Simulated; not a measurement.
# N4C4Na4S4, a composed functional: a self-consistent calculation at fixed positions

Program: an electronic-structure code (development build), plane waves with its own PAW datasets. The cell is strained, with displaced atoms. It was generated, and needn't be a real material.

## Input

Lengths are in Å, energies in eV and positions fractional. Keys for the starting density, mixing and convergence are left out.

```yaml
crystal:
  lattice:
    - [3.939129, 0.005067, 0.00493]
    - [0.007033, 5.450483, -0.019756]
    - [0.016222, -0.046827, 12.84854]
  atoms:
    - { symbol: "N", position: [0.256744, 0.706334, 0.060075] }
    - { symbol: "N", position: [0.264094, 0.775495, 0.556461] }
    - { symbol: "N", position: [0.75372, 0.307249, 0.934199] }
    - { symbol: "N", position: [0.761158, 0.199582, 0.437333] }
    - { symbol: C, position: [0.245104, 0.87945, 0.110852] }
    - { symbol: C, position: [0.267587, 0.614927, 0.614153] }
    - { symbol: C, position: [0.734001, 0.098672, 0.877447] }
    - { symbol: C, position: [0.749715, 0.390872, 0.382669] }
    - { symbol: Na, position: [0.251855, 0.934867, 0.392812] }
    - { symbol: Na, position: [0.22111, 0.553756, 0.902962] }
    - { symbol: Na, position: [0.753071, 0.045382, 0.605842] }
    - { symbol: Na, position: [0.745147, 0.452777, 0.107812] }
    - { symbol: S, position: [0.235032, 0.116726, 0.188059] }
    - { symbol: S, position: [0.261774, 0.36562, 0.691156] }
    - { symbol: S, position: [0.75356, 0.873392, 0.819984] }
    - { symbol: S, position: [0.753974, 0.608475, 0.320978] }
kpoints:
  mp_grid: { grid: [5, 4, 2], shift: [0.5, 0.0, 0.0] }
magnetization:
  spin_polarized: false
scf:
  occupations: { method: fermi_dirac }
  lower_state_search: "off"
hamiltonian:
  pseudopotentials: { kind: paw }
  xc: { exchange: r2scan, correlation: pbe }
basis:
  ecutwfc: 500
```

## Result

- Free energy: -12127.9648 eV per cell, -757.9978 eV per atom (its zero depends on the PAW datasets)
- Energy extrapolated to zero smearing: -12127.9648 eV per cell
- Valence electrons: 96
- k-points at the start of the run: 22
- Spin: not polarised

Electrons near each atom are the smooth valence density's integral over a sphere (radii in Å: N 1.02, C 1.06, Na 1.40, S 1.32). The spheres may overlap, only waves up to 11 Å⁻¹ are summed, and the values aren't ionic charges.

| Atom | Electrons |
|---|---|
| N 1 | 5.47 |
| N 2 | 5.43 |
| N 3 | 5.02 |
| N 4 | 5.19 |
| C 5 | 4.98 |
| C 6 | 4.85 |
| C 7 | 4.67 |
| C 8 | 4.93 |
| Na 9 | 8.36 |
| Na 10 | 8.44 |
| Na 11 | 8.31 |
| Na 12 | 8.31 |
| S 13 | 5.75 |
| S 14 | 5.63 |
| S 15 | 6.15 |
| S 16 | 6.17 |

Long-wave Fourier components of the smooth valence density, as its integral over the cell times exp(-iG·r), in electrons:

| h k l | d, Å | Re | Im |
|---|---|---|---|
| 0 0 1 | 12.848 | 0.23 | -0.33 |
| 0 0 2 | 6.424 | 9.70 | 1.23 |
| 0 1 0 | 5.450 | -0.84 | 1.33 |
| 0 1 -1 | 5.031 | -16.0 | -0.48 |
| 0 1 1 | 5.005 | -15.0 | 0.59 |
| 0 0 3 | 4.283 | 0.46 | 0.03 |
| 0 1 -2 | 4.171 | -2.14 | 2.31 |
| 0 1 2 | 4.141 | -0.18 | 2.09 |
| 1 0 0 | 3.939 | 0.74 | 0.22 |
| 1 0 1 | 3.769 | 0.63 | -0.57 |
| 1 0 -1 | 3.763 | 1.70 | -0.37 |
| 0 1 -3 | 3.380 | -4.51 | 0.55 |
| 1 0 2 | 3.362 | -2.31 | 0.67 |
| 0 1 3 | 3.356 | -4.25 | 0.15 |

This state isn't known to be the ground state.
